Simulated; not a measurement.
# Hg2La2Cs2Se6, a composed functional: a self-consistent calculation at fixed positions

Program: an electronic-structure code (development build), plane waves with its own PAW datasets. The cell matches entry 4313796 of the Crystallography Open Database, at 1.035 times its volume per atom.

## Input

Lengths are in Å, energies in eV and positions fractional. Keys for the starting density, mixing and convergence are left out.

```yaml
crystal:
  lattice:
    - [4.450735, 0.0, 0.0]
    - [2.225367, -7.954265, 0.0]
    - [0.0, 0.0, -11.536185]
  atoms:
    - { symbol: Hg, position: [0.45581, 0.08838, 0.75] }
    - { symbol: Hg, position: [0.54419, 0.91162, 0.25] }
    - { symbol: La, position: [0.0, 0.0, 0.0] }
    - { symbol: La, position: [0.0, 0.0, 0.5] }
    - { symbol: Cs, position: [0.74254, 0.51492, 0.75] }
    - { symbol: Cs, position: [0.25746, 0.48508, 0.25] }
    - { symbol: Se, position: [0.37349, 0.25302, 0.9474] }
    - { symbol: Se, position: [0.62651, 0.74698, 0.4474] }
    - { symbol: Se, position: [0.62651, 0.74698, 0.0526] }
    - { symbol: Se, position: [0.37349, 0.25302, 0.5526] }
    - { symbol: Se, position: [0.06187, 0.87626, 0.75] }
    - { symbol: Se, position: [0.93813, 0.12374, 0.25] }
kpoints:
  mp_grid: { grid: [4, 3, 2], shift: [0.5, 0.5, 0.5] }
magnetization:
  spin_polarized: false
scf:
  occupations: { method: fermi_dirac, width: 0.0259 }
  lower_state_search: "off"
hamiltonian:
  pseudopotentials: { kind: paw }
  xc: { exchange: { b88: 0.84, rpw86: 0.16 }, correlation: pbe }
basis:
  ecutwfc: 420
```

## Result

- Free energy: -84599.6871 eV per cell, -7049.9739 eV per atom (its zero depends on the PAW datasets)
- Energy extrapolated to zero smearing: -84599.6871 eV per cell
- Valence electrons: 176
- k-points at the start of the run: 6
- Spin: not polarised

Electrons near each atom are the smooth valence density's integral over a sphere (radii in Å: Hg 1.40, La 1.40, Cs 1.40, Se 1.40). The spheres may overlap, only waves up to 11 Å⁻¹ are summed, and the values aren't ionic charges.

| Atom | Electrons |
|---|---|
| Hg 1 | 18.60 |
| Hg 2 | 18.60 |
| La 3 | 8.16 |
| La 4 | 8.16 |
| Cs 5 | 6.69 |
| Cs 6 | 6.69 |
| Se 7 | 15.03 |
| Se 8 | 15.03 |
| Se 9 | 15.03 |
| Se 10 | 15.03 |
| Se 11 | 15.05 |
| Se 12 | 15.05 |

Long-wave Fourier components of the smooth valence density, as its integral over the cell times exp(-iG·r), in electrons:

| h k l | d, Å | Re | Im |
|---|---|---|---|
| 0 1 0 | 7.954 | 55.3 | 0.00 |
| 0 1 1 | 6.548 | 16.1 | 0.00 |
| 0 1 -1 | 6.548 | -16.1 | 0.00 |
| 0 0 2 | 5.768 | -14.8 | 0.00 |
| 0 1 2 | 4.670 | -23.0 | 0.00 |
| 0 1 -2 | 4.670 | -23.0 | 0.00 |
| 1 0 0 | 4.286 | -30.4 | 0.00 |
| 1 1 0 | 4.286 | -30.4 | 0.00 |
| 1 0 1 | 4.018 | 20.5 | 0.00 |
| 1 0 -1 | 4.018 | -20.5 | 0.00 |
| 1 1 1 | 4.018 | -20.5 | 0.00 |
| 1 1 -1 | 4.018 | 20.5 | 0.00 |
| 0 2 0 | 3.977 | -16.4 | 0.00 |
| 0 2 1 | 3.760 | 2.22 | 0.00 |

This state isn't known to be the ground state.
